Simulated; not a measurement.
# F6CsCl, r2SCAN: a self-consistent calculation at fixed positions

Program: an electronic-structure code (development build), plane waves with its own PAW datasets. The cell is a known structure type with other elements put in, then strained and with its atoms displaced. It was generated, and needn't be a real material.

## Input

Lengths are in Å, energies in eV and positions fractional. Keys for the starting density, mixing and convergence are left out.

```yaml
crystal:
  lattice:
    - [5.174208, 0.043475, 0.001857]
    - [-0.542628, 5.158339, -0.027632]
    - [-0.589508, -0.691343, 5.183466]
  atoms:
    - { symbol: F, position: [0.08122, 0.805311, 0.704016] }
    - { symbol: F, position: [0.752655, 0.15846, 0.819813] }
    - { symbol: F, position: [0.768426, 0.666367, 0.108284] }
    - { symbol: F, position: [0.901317, 0.237227, 0.282197] }
    - { symbol: F, position: [0.348822, 0.896558, 0.213359] }
    - { symbol: F, position: [0.185966, 0.328827, 0.925682] }
    - { symbol: Cs, position: [0.468797, 0.482195, 0.511542] }
    - { symbol: Cl, position: [0.009353, 0.977885, 0.954057] }
kpoints:
  mp_grid: { grid: [4, 4, 4], shift: [0.5, 0.0, 0.5] }
magnetization:
  spin_polarized: false
scf:
  occupations: { method: fermi_dirac, width: 0.0105 }
  lower_state_search: "off"
hamiltonian:
  pseudopotentials: { kind: paw }
  xc: r2scan
basis:
  ecutwfc: 500
```

## Result

- Free energy: -11617.6524 eV per cell, -1452.2065 eV per atom (its zero depends on the PAW datasets)
- Energy extrapolated to zero smearing: -11617.6524 eV per cell
- Valence electrons: 58
- k-points at the start of the run: 32
- Spin: not polarised

Electrons near each atom are the smooth valence density's integral over a sphere (radii in Å: F 0.96, Cs 1.40, Cl 1.28). The spheres may overlap, only waves up to 11 Å⁻¹ are summed, and the values aren't ionic charges.

| Atom | Electrons |
|---|---|
| F 1 | 6.73 |
| F 2 | 6.59 |
| F 3 | 6.50 |
| F 4 | 6.57 |
| F 5 | 6.54 |
| F 6 | 6.55 |
| Cs 7 | 6.69 |
| Cl 8 | 6.47 |

Long-wave Fourier components of the smooth valence density, as its integral over the cell times exp(-iG·r), in electrons:

| h k l | d, Å | Re | Im |
|---|---|---|---|
| 0 0 1 | 5.180 | 10.8 | -0.32 |
| 0 1 0 | 5.114 | 4.07 | -2.09 |
| 1 0 0 | 5.109 | 9.60 | 0.92 |
| 0 1 -1 | 3.917 | 2.80 | -2.30 |
| 1 0 -1 | 3.892 | 5.26 | -3.07 |
| 1 -1 0 | 3.835 | 2.07 | 1.67 |
| 1 1 0 | 3.428 | 9.11 | -3.86 |
| 1 0 1 | 3.428 | 8.80 | 6.48 |
| 0 1 1 | 3.414 | 6.43 | -0.35 |
| 1 1 -1 | 3.123 | 8.47 | -8.49 |
| 1 -1 1 | 3.094 | 5.47 | 4.74 |
| 1 -1 -1 | 3.071 | 2.38 | -1.03 |
| 1 1 1 | 2.652 | -23.5 | 3.78 |
| 0 0 2 | 2.590 | -8.22 | 0.92 |

This state isn't known to be the ground state.
